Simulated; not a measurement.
# Ti2Pr2Ge2, r2SCAN: a self-consistent calculation at fixed positions

Program: an electronic-structure code (development build), plane waves with its own PAW datasets. The cell is strained, with displaced atoms. It was generated, and needn't be a real material.

## Input

Lengths are in Å, energies in eV and positions fractional. Keys for the starting density, mixing and convergence are left out.

```yaml
crystal:
  lattice:
    - [4.156258, 0.076147, 0.033869]
    - [0.076147, 4.234779, -0.063119]
    - [0.064761, -0.120689, 7.963872]
  atoms:
    - { symbol: Ti, position: [0.797997, 0.217862, 0.999965], spin: 1.0 }
    - { symbol: Ti, position: [0.207107, 0.724302, 0.945707], spin: 1.0 }
    - { symbol: Pr, position: [0.248338, 0.254207, 0.659318], spin: 2.0 }
    - { symbol: Pr, position: [0.784915, 0.836304, 0.364138], spin: 2.0 }
    - { symbol: Ge, position: [0.226883, 0.374031, 0.261255], spin: 0.0 }
    - { symbol: Ge, position: [0.672479, 0.765769, 0.749809], spin: 0.0 }
kpoints:
  mp_grid: { grid: [4, 4, 3], shift: [0.0, 0.5, 0.0] }
magnetization:
  spin_polarized: true
scf:
  occupations: { method: fermi_dirac, width: 0.1277 }
hamiltonian:
  pseudopotentials: { kind: paw }
  xc: r2scan
basis:
  ecutwfc: 500
```

## Result

- Free energy: -27514.4734 eV per cell, -4585.7456 eV per atom (its zero depends on the PAW datasets)
- Energy extrapolated to zero smearing: -27514.2154 eV per cell
- Valence electrons: 78
- k-points at the start of the run: 24
- Spin: collinear
- Total spin moment of the cell: about 8.7 μB

Electrons near each atom are the smooth valence density's integral over a sphere (radii in Å: Ti 1.40, Pr 1.40, Ge 1.40). The spheres may overlap, only waves up to 11 Å⁻¹ are summed, and the values aren't ionic charges. The spin moments are the program's own, from other spheres that don't overlap.

| Atom | Electrons | Spin moment, μB |
|---|---|---|
| Ti 1 | 10.70 | 1.20 |
| Ti 2 | 10.86 | 0.98 |
| Pr 3 | 10.57 | 2.33 |
| Pr 4 | 10.52 | 2.27 |
| Ge 5 | 13.04 | -0.07 |
| Ge 6 | 13.29 | -0.07 |

Long-wave Fourier components of the smooth valence density, as its integral over the cell times exp(-iG·r), in electrons:

| h k l | d, Å | Re | Im |
|---|---|---|---|
| 0 0 1 | 7.960 | 6.94 | 4.73 |
| 0 1 0 | 4.231 | -2.59 | 2.13 |
| 1 0 0 | 4.154 | 3.26 | -1.58 |
| 0 0 2 | 3.980 | -11.2 | 7.83 |
| 0 1 -1 | 3.784 | 9.08 | -5.39 |
| 1 0 1 | 3.709 | -2.63 | -6.74 |
| 0 1 1 | 3.690 | -11.9 | 5.20 |
| 1 0 -1 | 3.657 | 9.67 | 7.41 |
| 1 1 0 | 3.020 | -12.8 | 8.39 |
| 0 1 -2 | 2.944 | 19.0 | -4.02 |
| 1 -1 0 | 2.911 | 10.9 | 17.5 |
| 1 0 2 | 2.899 | 2.17 | 6.41 |
| 0 1 2 | 2.856 | -6.68 | -1.53 |
| 1 0 -2 | 2.850 | 10.6 | 1.38 |

This state isn't known to be the ground state. An open f shell has many self-consistent states, and a run often ends in a higher one.
